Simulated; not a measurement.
# IrPr2Ge8, PBE: a self-consistent calculation at fixed positions

Program: an electronic-structure code (development build), plane waves with its own PAW datasets. The cell is a slab in vacuum. It was generated, and needn't be a real material.

## Input

Lengths are in Å, energies in eV and positions fractional. Keys for the starting density, mixing and convergence are left out.

```yaml
crystal:
  lattice:
    - [11.5428, 0.0, 0.0]
    - [-0.028437, 4.362882, 0.0]
    - [0.0, 0.0, 15.125409]
  atoms:
    - { symbol: Ir, position: [0.476078, 0.982362, 0.23197] }
    - { symbol: Pr, position: [0.80202, 0.978756, 0.217231] }
    - { symbol: Pr, position: [0.192021, 0.056971, 0.238403] }
    - { symbol: Ge, position: [0.001738, 0.515895, 0.209444] }
    - { symbol: Ge, position: [0.009408, 0.992799, 0.054816] }
    - { symbol: Ge, position: [0.613549, 0.026049, 0.07347] }
    - { symbol: Ge, position: [0.625903, 0.520371, 0.228732] }
    - { symbol: Ge, position: [0.388866, 0.97723, 0.070825] }
    - { symbol: Ge, position: [0.384623, 0.516863, 0.227743] }
    - { symbol: Ge, position: [0.807218, 0.541555, 0.087172] }
    - { symbol: Ge, position: [0.197592, 0.529934, 0.073177] }
kpoints:
  mp_grid: { grid: [2, 4, 1], shift: [0.5, 0.0, 0.0] }
magnetization:
  spin_polarized: false
scf:
  occupations: { method: fermi_dirac }
  lower_state_search: "off"
hamiltonian:
  pseudopotentials: { kind: paw }
  xc: pbe
basis:
  ecutwfc: 420
```

## Result

- Free energy: -60161.2126 eV per cell, -5469.2011 eV per atom (its zero depends on the PAW datasets)
- Energy extrapolated to zero smearing: -60160.6855 eV per cell
- Valence electrons: 155
- k-points at the start of the run: 4
- Spin: not polarised

Electrons near each atom are the smooth valence density's integral over a sphere (radii in Å: Ir 1.40, Pr 1.40, Ge 1.40). The spheres may overlap, only waves up to 11 Å⁻¹ are summed, and the values aren't ionic charges.

| Atom | Electrons |
|---|---|
| Ir 1 | 15.97 |
| Pr 2 | 10.52 |
| Pr 3 | 10.39 |
| Ge 4 | 12.80 |
| Ge 5 | 12.47 |
| Ge 6 | 12.65 |
| Ge 7 | 12.83 |
| Ge 8 | 12.67 |
| Ge 9 | 13.15 |
| Ge 10 | 12.73 |
| Ge 11 | 12.58 |

Long-wave Fourier components of the smooth valence density, as its integral over the cell times exp(-iG·r), in electrons:

| h k l | d, Å | Re | Im |
|---|---|---|---|
| 0 0 1 | 15.125 | 74.3 | -112 |
| 1 0 0 | 11.543 | -12.1 | -2.55 |
| 1 0 1 | 9.176 | 1.22 | 14.1 |
| 1 0 -1 | 9.176 | 3.39 | -14.4 |
| 0 0 2 | 7.563 | -32.9 | -73.8 |
| 1 0 2 | 6.326 | 19.5 | -0.30 |
| 1 0 -2 | 6.326 | 13.8 | -0.15 |
| 2 0 0 | 5.771 | 9.56 | 2.52 |
| 2 0 1 | 5.392 | 4.31 | -8.81 |
| 2 0 -1 | 5.392 | -2.53 | 8.89 |
| 0 0 3 | 5.042 | -17.7 | 3.28 |
| 1 0 3 | 4.620 | 5.67 | -20.6 |
| 1 0 -3 | 4.620 | 0.82 | 8.68 |
| 2 0 2 | 4.588 | -7.43 | -4.25 |

This state isn't known to be the ground state.
